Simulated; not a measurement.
# Sn2Ge2Li2, r2SCAN with spin-orbit coupling: a self-consistent calculation at fixed positions

Program: an electronic-structure code (development build), plane waves with its own PAW datasets. The cell is a known structure type with other elements put in, then strained and with its atoms displaced. It was generated, and needn't be a real material.

## Input

Lengths are in Å, energies in eV and positions fractional. Keys for the starting density, mixing and convergence are left out.

```yaml
crystal:
  lattice:
    - [4.247716, -0.013037, -0.001957]
    - [-2.135148, 3.676362, -0.034315]
    - [-0.003179, -0.066211, 6.930106]
  atoms:
    - { symbol: Sn, position: [0.299761, 0.674857, 0.075999] }
    - { symbol: Sn, position: [0.611115, 0.322526, 0.552912] }
    - { symbol: Ge, position: [0.366288, 0.631617, 0.443985] }
    - { symbol: Ge, position: [0.64492, 0.273829, 0.917367] }
    - { symbol: Li, position: [0.092446, 0.078204, 0.303097] }
    - { symbol: Li, position: [0.021826, 0.939536, 0.741018] }
kpoints:
  mp_grid: { grid: [5, 5, 3], shift: [0.5, 0.5, 0.0] }
magnetization:
  noncollinear: true
  spin_orbit: true
scf:
  occupations: { method: gaussian, width: 0.015 }
hamiltonian:
  pseudopotentials: { kind: paw_fr }
  xc: r2scan
basis:
  ecutwfc: 500
```

## Result

- Free energy: -21064.6134 eV per cell, -3510.7689 eV per atom (its zero depends on the PAW datasets)
- Energy extrapolated to zero smearing: -21064.6133 eV per cell
- Valence electrons: 62
- k-points at the start of the run: 38
- Spin: spinor wavefunctions, with every site's spin moment under 0.01 μB

Electrons near each atom are the smooth valence density's integral over a sphere (radii in Å: Sn 1.40, Ge 1.40, Li 1.40). The spheres may overlap, only waves up to 11 Å⁻¹ are summed, and the values aren't ionic charges.

| Atom | Electrons |
|---|---|
| Sn 1 | 12.46 |
| Sn 2 | 12.76 |
| Ge 3 | 13.49 |
| Ge 4 | 13.18 |
| Li 5 | 3.04 |
| Li 6 | 2.88 |

Long-wave Fourier components of the smooth valence density, as its integral over the cell times exp(-iG·r), in electrons:

| h k l | d, Å | Re | Im |
|---|---|---|---|
| 0 0 1 | 6.929 | -2.66 | 0.44 |
| 1 -1 0 | 3.686 | -13.6 | -0.83 |
| 0 1 0 | 3.669 | -13.8 | -3.04 |
| 1 0 0 | 3.667 | -20.3 | -3.91 |
| 0 0 2 | 3.465 | 22.3 | 3.74 |
| 0 1 -1 | 3.269 | -7.53 | -3.53 |
| 1 -1 1 | 3.266 | 4.14 | -3.40 |
| 1 0 -1 | 3.255 | 17.2 | 3.10 |
| 1 -1 -1 | 3.243 | -22.9 | -1.16 |
| 1 0 1 | 3.227 | -8.69 | 0.47 |
| 0 1 1 | 3.217 | 16.6 | 1.19 |
| 0 1 -2 | 2.543 | -17.2 | -1.07 |
| 1 -1 2 | 2.536 | -10.9 | 2.10 |
| 1 0 -2 | 2.531 | -11.5 | 1.90 |

This state isn't known to be the ground state.
